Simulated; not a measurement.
# Ge2Lu2Au2, PBE with spin-orbit coupling: a self-consistent calculation at fixed positions

Program: an electronic-structure code (development build), plane waves with its own PAW datasets. The cell is strained, with displaced atoms. It was generated, and needn't be a real material.

## Input

Lengths are in Å, energies in eV and positions fractional. Keys for the starting density, mixing and convergence are left out.

```yaml
crystal:
  lattice:
    - [4.595773, -0.026601, -0.032627]
    - [-2.320924, 3.907769, 0.082046]
    - [-0.053021, 0.123347, 7.093998]
  atoms:
    - { symbol: Ge, position: [0.331603, 0.684471, 0.294768] }
    - { symbol: Ge, position: [0.683519, 0.327542, 0.791609] }
    - { symbol: Lu, position: [0.995897, 0.004471, 0.993384] }
    - { symbol: Lu, position: [0.009103, 0.996765, 0.505148] }
    - { symbol: Au, position: [0.327066, 0.661402, 0.71014] }
    - { symbol: Au, position: [0.654106, 0.326189, 0.208057] }
kpoints:
  mp_grid: { grid: [5, 5, 3], shift: [0.5, 0.5, 0.5] }
magnetization:
  noncollinear: true
  spin_orbit: true
scf:
  occupations: { method: fermi_dirac, width: 0.0787 }
hamiltonian:
  pseudopotentials: { kind: paw_fr }
  xc: pbe
basis:
  ecutwfc: 420
```

## Result

- Free energy: -64467.2689 eV per cell, -10744.5448 eV per atom (its zero depends on the PAW datasets)
- Energy extrapolated to zero smearing: -64467.2559 eV per cell
- Valence electrons: 116
- k-points at the start of the run: 38
- Spin: spinor wavefunctions, with every site's spin moment under 0.01 μB

Electrons near each atom are the smooth valence density's integral over a sphere (radii in Å: Ge 1.40, Lu 1.40, Au 1.40). The spheres may overlap, only waves up to 11 Å⁻¹ are summed, and the values aren't ionic charges.

| Atom | Electrons |
|---|---|
| Ge 1 | 12.95 |
| Ge 2 | 12.98 |
| Lu 3 | 22.79 |
| Lu 4 | 22.80 |
| Au 5 | 17.96 |
| Au 6 | 17.93 |

Long-wave Fourier components of the smooth valence density, as the integral over the cell of the density times exp(-iG·r), in electrons:

| h k l | d, Å | Re | Im |
|---|---|---|---|
| 0 0 1 | 7.090 | -0.03 | 1.81 |
| 1 -1 0 | 3.977 | 11.7 | -0.62 |
| 1 0 0 | 3.938 | 14.5 | -1.01 |
| 0 1 0 | 3.893 | 15.4 | -0.35 |
| 0 0 2 | 3.545 | -3.91 | -1.82 |
| 1 -1 -1 | 3.514 | 6.43 | -8.63 |
| 0 1 1 | 3.462 | -3.86 | -12.0 |
| 1 0 1 | 3.450 | 3.61 | 15.7 |
| 1 0 -1 | 3.435 | -3.74 | 8.75 |
| 1 -1 1 | 3.425 | -5.97 | -7.08 |
| 0 1 -1 | 3.364 | 3.74 | -11.4 |
| 1 -1 -2 | 2.686 | 50.9 | 0.16 |
| 0 1 2 | 2.667 | 46.6 | 1.31 |
| 1 0 2 | 2.641 | 47.4 | 1.02 |

This state isn't known to be the ground state.
